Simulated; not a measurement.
# SnBSc3, r2SCAN with spin-orbit coupling: a self-consistent calculation at fixed positions

Program: an electronic-structure code (development build), plane waves with its own PAW datasets. The cell is a known structure type with other elements put in, at an estimated volume. It was generated, and needn't be a real material.

## Input

Lengths are in Å, energies in eV and positions fractional. Keys for the starting density, mixing and convergence are left out.

```yaml
crystal:
  lattice:
    - [4.560195, 0.0, 0.0]
    - [0.0, 4.560195, 0.0]
    - [0.0, 0.0, 4.560195]
  atoms:
    - { symbol: Sn, position: [0.0, 0.0, 0.0] }
    - { symbol: B, position: [0.5, 0.5, 0.5] }
    - { symbol: Sc, position: [0.0, 0.5, 0.5] }
    - { symbol: Sc, position: [0.5, 0.0, 0.5] }
    - { symbol: Sc, position: [0.5, 0.5, 0.0] }
kpoints:
  mp_grid: { grid: [4, 4, 4], shift: [0.0, 0.0, 0.0] }
magnetization:
  noncollinear: true
  spin_orbit: true
scf:
  occupations: { method: fermi_dirac }
hamiltonian:
  pseudopotentials: { kind: paw_fr }
  xc: r2scan
basis:
  ecutwfc: 500
```

## Result

- Free energy: -12608.1359 eV per cell, -2521.6272 eV per atom (its zero depends on the PAW datasets)
- Energy extrapolated to zero smearing: -12608.1104 eV per cell
- Valence electrons: 50
- k-points at the start of the run: 10
- Spin: spinor wavefunctions, with every site's spin moment under 0.01 μB

Electrons near each atom are the smooth valence density's integral over a sphere (radii in Å: Sn 1.40, B 1.15, Sc 1.40). The spheres may overlap, only waves up to 11 Å⁻¹ are summed, and the values aren't ionic charges.

| Atom | Electrons |
|---|---|
| Sn 1 | 12.38 |
| B 2 | 3.08 |
| Sc 3 | 9.66 |
| Sc 4 | 9.66 |
| Sc 5 | 9.66 |

Long-wave Fourier components of the smooth valence density, as its integral over the cell times exp(-iG·r), in electrons:

| h k l | d, Å | Re | Im |
|---|---|---|---|
| 0 0 1 | 4.560 | 0.10 | 0.00 |
| 0 1 0 | 4.560 | 0.10 | 0.00 |
| 1 0 0 | 4.560 | 0.10 | 0.00 |
| 0 1 1 | 3.224 | 3.85 | 0.00 |
| 0 1 -1 | 3.224 | 3.85 | 0.00 |
| 1 0 1 | 3.224 | 3.85 | 0.00 |
| 1 0 -1 | 3.224 | 3.85 | 0.00 |
| 1 1 0 | 3.224 | 3.85 | 0.00 |
| 1 -1 0 | 3.224 | 3.85 | 0.00 |
| 1 1 1 | 2.633 | 22.8 | 0.00 |
| 1 1 -1 | 2.633 | 22.8 | 0.00 |
| 1 -1 1 | 2.633 | 22.8 | 0.00 |
| 1 -1 -1 | 2.633 | 22.8 | 0.00 |
| 0 0 2 | 2.280 | 21.3 | 0.00 |

This state isn't known to be the ground state.
